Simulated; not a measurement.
# Ba4In4Zn2, PBE: a self-consistent calculation at fixed positions

Program: an electronic-structure code (development build), plane waves with its own PAW datasets. The cell is a known structure type with other elements put in, then strained and with its atoms displaced. It was generated, and needn't be a real material.

## Input

Lengths are in Å, energies in eV and positions fractional. Keys for the starting density, mixing and convergence are left out.

```yaml
crystal:
  lattice:
    - [-0.008913, 0.01276, 6.960306]
    - [7.041204, -3.569093, 3.46451]
    - [7.063942, 3.59626, -3.48261]
  atoms:
    - { symbol: Ba, position: [0.241111, 0.089094, 0.639086] }
    - { symbol: Ba, position: [0.740709, 0.9276, 0.324362] }
    - { symbol: Ba, position: [0.18846, 0.667823, 0.05506] }
    - { symbol: Ba, position: [0.8535, 0.293416, 0.959614] }
    - { symbol: In, position: [0.272849, 0.849276, 0.40235] }
    - { symbol: In, position: [0.674422, 0.20058, 0.580387] }
    - { symbol: In, position: [0.216942, 0.401848, 0.801588] }
    - { symbol: In, position: [0.81707, 0.588115, 0.172261] }
    - { symbol: Zn, position: [0.285643, 0.475986, 0.511401] }
    - { symbol: Zn, position: [0.738546, 0.486843, 0.507978] }
kpoints:
  mp_grid: { grid: [4, 3, 3], shift: [0.5, 0.0, 0.5] }
magnetization:
  spin_polarized: false
scf:
  occupations: { method: fermi_dirac }
  lower_state_search: "off"
hamiltonian:
  pseudopotentials: { kind: paw }
  xc: pbe
basis:
  ecutwfc: 420
```

## Result

- Free energy: -52829.3808 eV per cell, -5282.9381 eV per atom (its zero depends on the PAW datasets)
- Energy extrapolated to zero smearing: -52829.2075 eV per cell
- Valence electrons: 116
- k-points at the start of the run: 18
- Spin: not polarised

Electrons near each atom are the smooth valence density's integral over a sphere (radii in Å: Ba 1.40, In 1.40, Zn 1.40). The spheres may overlap, only waves up to 11 Å⁻¹ are summed, and the values aren't ionic charges.

| Atom | Electrons |
|---|---|
| Ba 1 | 7.40 |
| Ba 2 | 7.38 |
| Ba 3 | 7.36 |
| Ba 4 | 7.39 |
| In 5 | 11.49 |
| In 6 | 11.60 |
| In 7 | 11.48 |
| In 8 | 11.45 |
| Zn 9 | 11.37 |
| Zn 10 | 11.23 |

Long-wave Fourier components of the smooth valence density, as its integral over the cell times exp(-iG·r), in electrons:

| h k l | d, Å | Re | Im |
|---|---|---|---|
| 0 1 1 | 7.053 | 25.8 | 1.32 |
| 0 0 1 | 6.407 | -26.1 | -0.58 |
| 0 1 0 | 6.387 | -23.2 | -6.17 |
| 1 0 -1 | 6.248 | 1.87 | 4.89 |
| 1 1 0 | 6.235 | 2.81 | 1.44 |
| 1 0 0 | 5.006 | 3.42 | -2.33 |
| 1 1 -1 | 4.988 | -3.00 | -0.01 |
| 1 1 1 | 4.084 | -18.4 | -0.47 |
| 1 0 -2 | 4.081 | -18.5 | 1.36 |
| 1 -1 -1 | 4.081 | 11.9 | 3.01 |
| 1 2 0 | 4.064 | 15.9 | -4.41 |
| 0 1 2 | 3.940 | -18.5 | 2.77 |
| 0 2 1 | 3.926 | -19.3 | -11.2 |
| 1 -1 -2 | 3.901 | 0.46 | -4.86 |

This state isn't known to be the ground state.
